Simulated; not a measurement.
# Na6Pb18, r2SCAN: a self-consistent calculation at fixed positions

Program: an electronic-structure code (development build), plane waves with its own PAW datasets. The cell is a slab in vacuum. It was generated, and needn't be a real material.

## Input

Lengths are in Å, energies in eV and positions fractional. Keys for the starting density, mixing and convergence are left out.

```yaml
crystal:
  lattice:
    - [4.949852, 0.0, 0.0]
    - [-0.501912, 11.117208, 0.0]
    - [0.0, 0.0, 19.737955]
  atoms:
    - { symbol: Na, position: [0.996083, 0.697106, 0.080317] }
    - { symbol: Na, position: [0.001045, 0.290349, 0.184687] }
    - { symbol: Na, position: [0.004297, 0.881656, 0.29366] }
    - { symbol: Na, position: [0.004053, 0.475606, 0.400144] }
    - { symbol: Na, position: [0.019974, 0.072876, 0.510719] }
    - { symbol: Na, position: [0.01513, 0.671528, 0.614754] }
    - { symbol: Pb, position: [0.000646, 0.401095, 0.024533] }
    - { symbol: Pb, position: [0.013088, 0.995162, 0.134062] }
    - { symbol: Pb, position: [0.000231, 0.586171, 0.242309] }
    - { symbol: Pb, position: [0.002496, 0.179172, 0.350452] }
    - { symbol: Pb, position: [0.010871, 0.776586, 0.449747] }
    - { symbol: Pb, position: [0.024937, 0.3701, 0.562686] }
    - { symbol: Pb, position: [0.51006, 0.197645, 0.074874] }
    - { symbol: Pb, position: [0.500421, 0.790946, 0.187007] }
    - { symbol: Pb, position: [0.509271, 0.388506, 0.291689] }
    - { symbol: Pb, position: [0.498936, 0.978385, 0.399326] }
    - { symbol: Pb, position: [0.508304, 0.571578, 0.507581] }
    - { symbol: Pb, position: [0.517864, 0.169044, 0.616771] }
    - { symbol: Pb, position: [0.507577, 0.899119, 0.026844] }
    - { symbol: Pb, position: [0.504188, 0.494406, 0.133069] }
    - { symbol: Pb, position: [0.510316, 0.083407, 0.243601] }
    - { symbol: Pb, position: [0.510532, 0.681106, 0.346443] }
    - { symbol: Pb, position: [0.504889, 0.275221, 0.455444] }
    - { symbol: Pb, position: [0.518806, 0.876144, 0.562661] }
kpoints:
  mp_grid: { grid: [4, 2, 1], shift: [0.0, 0.0, 0.0] }
magnetization:
  spin_polarized: false
scf:
  occupations: { method: fermi_dirac, width: 0.1139 }
  lower_state_search: "off"
hamiltonian:
  pseudopotentials: { kind: paw }
  xc: r2scan
basis:
  ecutwfc: 500
```

## Result

- Free energy: -223507.7195 eV per cell, -9312.8216 eV per atom (its zero depends on the PAW datasets)
- Energy extrapolated to zero smearing: -223507.4676 eV per cell
- Valence electrons: 306
- k-points at the start of the run: 6
- Spin: not polarised

Electrons near each atom are the smooth valence density's integral over a sphere (radii in Å: Na 1.40, Pb 1.40). The spheres may overlap, only waves up to 11 Å⁻¹ are summed, and the values aren't ionic charges.

| Atom | Electrons |
|---|---|
| Na 1 | 8.21 |
| Na 2 | 8.25 |
| Na 3 | 8.26 |
| Na 4 | 8.25 |
| Na 5 | 8.24 |
| Na 6 | 8.16 |
| Pb 7 | 11.91 |
| Pb 8 | 11.97 |
| Pb 9 | 12.00 |
| Pb 10 | 11.99 |
| Pb 11 | 11.98 |
| Pb 12 | 11.95 |
| Pb 13 | 11.93 |
| Pb 14 | 12.00 |
| Pb 15 | 11.99 |
| Pb 16 | 12.00 |
| Pb 17 | 11.96 |
| Pb 18 | 11.90 |
| Pb 19 | 11.91 |
| Pb 20 | 11.98 |
| Pb 21 | 11.98 |
| Pb 22 | 12.00 |
| Pb 23 | 11.99 |
| Pb 24 | 11.96 |

Long-wave Fourier components of the smooth valence density, as the integral over the cell of the density times exp(-iG·r), in electrons:

| h k l | d, Å | Re | Im |
|---|---|---|---|
| 0 0 1 | 19.738 | -55.8 | -123 |
| 0 1 0 | 11.117 | 2.36 | -4.32 |
| 0 0 2 | 9.869 | 36.8 | -41.5 |
| 0 1 1 | 9.686 | 4.48 | 0.11 |
| 0 1 -1 | 9.686 | -3.37 | -0.93 |
| 0 1 2 | 7.380 | -2.97 | -4.49 |
| 0 1 -2 | 7.380 | 4.19 | -1.96 |
| 0 0 3 | 6.579 | -6.64 | -2.60 |
| 0 1 3 | 5.662 | 2.93 | -12.9 |
| 0 1 -3 | 5.662 | 3.56 | -2.81 |
| 0 2 0 | 5.559 | -5.18 | 6.58 |
| 0 2 1 | 5.351 | 12.3 | 6.59 |
| 0 2 -1 | 5.351 | 11.5 | 22.4 |
| 1 0 0 | 4.945 | -18.4 | 1.34 |

This state isn't known to be the ground state.
